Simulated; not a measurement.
# Ba2CaOsO6, a composed functional: a self-consistent calculation at fixed positions

Program: an electronic-structure code (development build), plane waves with its own PAW datasets. The cell is strained, with displaced atoms. It was generated, and needn't be a real material.

## Input

Lengths are in Å, energies in eV and positions fractional. Keys for the starting density, mixing and convergence are left out.

```yaml
crystal:
  lattice:
    - [0.087002, 4.118085, 4.089418]
    - [4.175437, -0.053163, 4.229583]
    - [4.142472, 4.225286, -0.020199]
  atoms:
    - { symbol: Ba, position: [0.261531, 0.227507, 0.261172] }
    - { symbol: Ba, position: [0.797412, 0.743026, 0.714216] }
    - { symbol: Ca, position: [0.472168, 0.517175, 0.535131] }
    - { symbol: Os, position: [0.958456, 0.066746, 0.994596] }
    - { symbol: O, position: [0.787686, 0.196444, 0.262906] }
    - { symbol: O, position: [0.276337, 0.766844, 0.191062] }
    - { symbol: O, position: [0.230719, 0.794273, 0.79368] }
    - { symbol: O, position: [0.7071, 0.250366, 0.836403] }
    - { symbol: O, position: [0.238433, 0.199442, 0.801147] }
    - { symbol: O, position: [0.726725, 0.779971, 0.227685] }
kpoints:
  mp_grid: { grid: [4, 4, 4], shift: [0.5, 0.5, 0.5] }
magnetization:
  spin_polarized: false
scf:
  occupations: { method: fermi_dirac }
  lower_state_search: "off"
hamiltonian:
  pseudopotentials: { kind: paw }
  xc:
    exchange: { pbe: { weight: 1.0, kappa: 1.274, mu: 0.1498 } }
    correlation: pbesol
basis:
  ecutwfc: 420
```

## Result

- Free energy: -28274.8457 eV per cell, -2827.4846 eV per atom (its zero depends on the PAW datasets)
- Energy extrapolated to zero smearing: -28274.7350 eV per cell
- Valence electrons: 82
- k-points at the start of the run: 32
- Spin: not polarised

Electrons near each atom are the smooth valence density's integral over a sphere (radii in Å: Ba 1.40, Ca 1.40, Os 1.40, O 0.95). The spheres may overlap, only waves up to 11 Å⁻¹ are summed, and the values aren't ionic charges.

| Atom | Electrons |
|---|---|
| Ba 1 | 7.42 |
| Ba 2 | 7.39 |
| Ca 3 | 8.84 |
| Os 4 | 16.68 |
| O 5 | 5.87 |
| O 6 | 5.59 |
| O 7 | 5.67 |
| O 8 | 5.87 |
| O 9 | 5.82 |
| O 10 | 5.61 |

Long-wave Fourier components of the smooth valence density, as its integral over the cell times exp(-iG·r), in electrons:

| h k l | d, Å | Re | Im |
|---|---|---|---|
| 0 1 0 | 4.890 | 10.9 | -3.50 |
| 0 0 1 | 4.838 | 11.3 | 0.93 |
| 1 1 1 | 4.810 | 8.70 | -0.98 |
| 1 0 0 | 4.676 | 4.75 | 1.10 |
| 1 0 1 | 4.196 | 17.2 | 2.33 |
| 1 1 0 | 4.166 | 17.9 | -2.44 |
| 0 1 1 | 4.114 | 17.1 | -8.53 |
| 0 1 -1 | 3.015 | 13.1 | -2.80 |
| 1 2 1 | 2.971 | 12.1 | -6.63 |
| 1 1 2 | 2.958 | 14.3 | 1.93 |
| 1 -1 0 | 2.917 | 10.2 | 5.35 |
| 2 1 1 | 2.901 | 11.3 | -3.63 |
| 1 0 -1 | 2.885 | 9.28 | 0.72 |
| 1 2 0 | 2.555 | 2.53 | -4.83 |

This state isn't known to be the ground state.
